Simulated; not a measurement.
# YRu3B2, PBE: a self-consistent calculation at fixed positions

Program: an electronic-structure code (development build), plane waves with its own PAW datasets. The cell is a known structure type with other elements put in, then strained and with its atoms displaced. It was generated, and needn't be a real material.

## Input

Lengths are in Å, energies in eV and positions fractional. Keys for the starting density, mixing and convergence are left out.

```yaml
crystal:
  lattice:
    - [5.568585, 0.022506, 0.016847]
    - [-2.764802, 4.777171, 0.044335]
    - [0.009228, 0.03337, 2.938869]
  atoms:
    - { symbol: "Y", position: [0.031215, 0.985772, 0.089058] }
    - { symbol: Ru, position: [0.502017, 0.007358, 0.518196] }
    - { symbol: Ru, position: [0.5012, 0.493772, 0.476831] }
    - { symbol: Ru, position: [0.968419, 0.496432, 0.5005] }
    - { symbol: B, position: [0.316329, 0.662613, 0.98603] }
    - { symbol: B, position: [0.650537, 0.296394, 0.988711] }
kpoints:
  mp_grid: { grid: [4, 4, 6], shift: [0.0, 0.0, 0.5] }
magnetization:
  spin_polarized: false
scf:
  occupations: { method: fermi_dirac }
  lower_state_search: "off"
hamiltonian:
  pseudopotentials: { kind: paw }
  xc: pbe
basis:
  ecutwfc: 420
```

## Result

- Free energy: -21798.4806 eV per cell, -3633.0801 eV per atom (its zero depends on the PAW datasets)
- Energy extrapolated to zero smearing: -21798.4114 eV per cell
- Valence electrons: 65
- k-points at the start of the run: 48
- Spin: not polarised

Electrons near each atom are the smooth valence density's integral over a sphere (radii in Å: Y 1.40, Ru 1.40, B 1.15). The spheres may overlap, only waves up to 11 Å⁻¹ are summed, and the values aren't ionic charges.

| Atom | Electrons |
|---|---|
| Y 1 | 9.08 |
| Ru 2 | 15.75 |
| Ru 3 | 15.45 |
| Ru 4 | 15.58 |
| B 5 | 3.05 |
| B 6 | 3.49 |

Long-wave Fourier components of the smooth valence density, as the integral over the cell of the density times exp(-iG·r), in electrons:

| h k l | d, Å | Re | Im |
|---|---|---|---|
| 1 0 0 | 4.830 | -7.69 | 1.05 |
| 1 -1 0 | 4.797 | -7.81 | -5.53 |
| 0 1 0 | 4.787 | -6.89 | -0.94 |
| 0 0 1 | 2.938 | -21.2 | -2.79 |
| 2 -1 0 | 2.784 | -1.83 | -4.70 |
| 1 1 0 | 2.779 | -1.81 | -1.09 |
| 1 -2 0 | 2.760 | -2.38 | -0.74 |
| 0 1 1 | 2.530 | 11.0 | 0.81 |
| 1 0 1 | 2.529 | 10.2 | -4.56 |
| 1 -1 -1 | 2.512 | 10.8 | 5.46 |
| 1 -1 1 | 2.499 | 9.40 | -3.24 |
| 1 0 -1 | 2.492 | 10.8 | -0.49 |
| 0 1 -1 | 2.480 | 10.3 | 1.24 |
| 2 0 0 | 2.415 | 24.9 | 0.95 |

This state isn't known to be the ground state.
